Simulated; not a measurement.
# TmRu2Ge2, PBE: a self-consistent calculation at fixed positions

Program: an electronic-structure code (development build), plane waves with its own PAW datasets. The cell is strained, with displaced atoms. It was generated, and needn't be a real material.

## Input

Lengths are in Å, energies in eV and positions fractional. Keys for the starting density, mixing and convergence are left out.

```yaml
crystal:
  lattice:
    - [-0.037085, 4.196535, -0.008103]
    - [4.177361, -0.037085, -0.011949]
    - [2.084068, 2.089171, -4.964157]
  atoms:
    - { symbol: Tm, position: [0.969738, 0.021567, 0.000813] }
    - { symbol: Ru, position: [0.752822, 0.251667, 0.498898] }
    - { symbol: Ru, position: [0.244936, 0.768848, 0.47638] }
    - { symbol: Ge, position: [0.377775, 0.41399, 0.22457] }
    - { symbol: Ge, position: [0.585708, 0.602508, 0.746912] }
kpoints:
  mp_grid: { grid: [5, 5, 4], shift: [0.5, 0.0, 0.0] }
magnetization:
  spin_polarized: true
scf:
  occupations: { method: gaussian, width: 0.0314 }
hamiltonian:
  pseudopotentials: { kind: paw }
  xc: pbe
basis:
  ecutwfc: 420
```

## Result

- Free energy: -33261.2359 eV per cell, -6652.2472 eV per atom (its zero depends on the PAW datasets)
- Energy extrapolated to zero smearing: -33261.2335 eV per cell
- Valence electrons: 83
- k-points at the start of the run: 51
- Spin: collinear
- Total spin moment of the cell: about 1.4 μB

Electrons near each atom are the smooth valence density's integral over a sphere (radii in Å: Tm 1.40, Ru 1.40, Ge 1.40). The spheres may overlap, only waves up to 11 Å⁻¹ are summed, and the values aren't ionic charges. The spin moments are the program's own, from other spheres that don't overlap.

| Atom | Electrons | Spin moment, μB |
|---|---|---|
| Tm 1 | 20.82 | 1.42 |
| Ru 2 | 15.37 | 0.02 |
| Ru 3 | 15.38 | 0.02 |
| Ge 4 | 13.53 | 0.00 |
| Ge 5 | 13.53 | 0.00 |

Long-wave Fourier components of the smooth valence density, as its integral over the cell times exp(-iG·r), in electrons:

| h k l | d, Å | Re | Im |
|---|---|---|---|
| 0 0 1 | 4.954 | -5.14 | -2.00 |
| 1 0 1 | 3.869 | 1.07 | 0.16 |
| 1 0 0 | 3.858 | 0.76 | 1.39 |
| 0 1 1 | 3.857 | 4.60 | -3.01 |
| 0 1 0 | 3.841 | 0.76 | -1.55 |
| 1 -1 0 | 2.987 | 14.7 | 6.87 |
| 1 1 1 | 2.934 | 14.8 | 3.21 |
| 1 0 2 | 2.600 | 28.8 | 6.62 |
| 0 1 2 | 2.598 | 25.8 | -0.55 |
| 1 0 -1 | 2.590 | 24.5 | 2.97 |
| 0 1 -1 | 2.583 | 20.8 | -2.81 |
| 1 -1 -1 | 2.559 | 30.0 | 4.51 |
| 1 -1 1 | 2.556 | 31.7 | 7.46 |
| 1 1 2 | 2.532 | 27.0 | 1.42 |

This state isn't known to be the ground state. An open f shell has many self-consistent states, and a run often ends in a higher one.
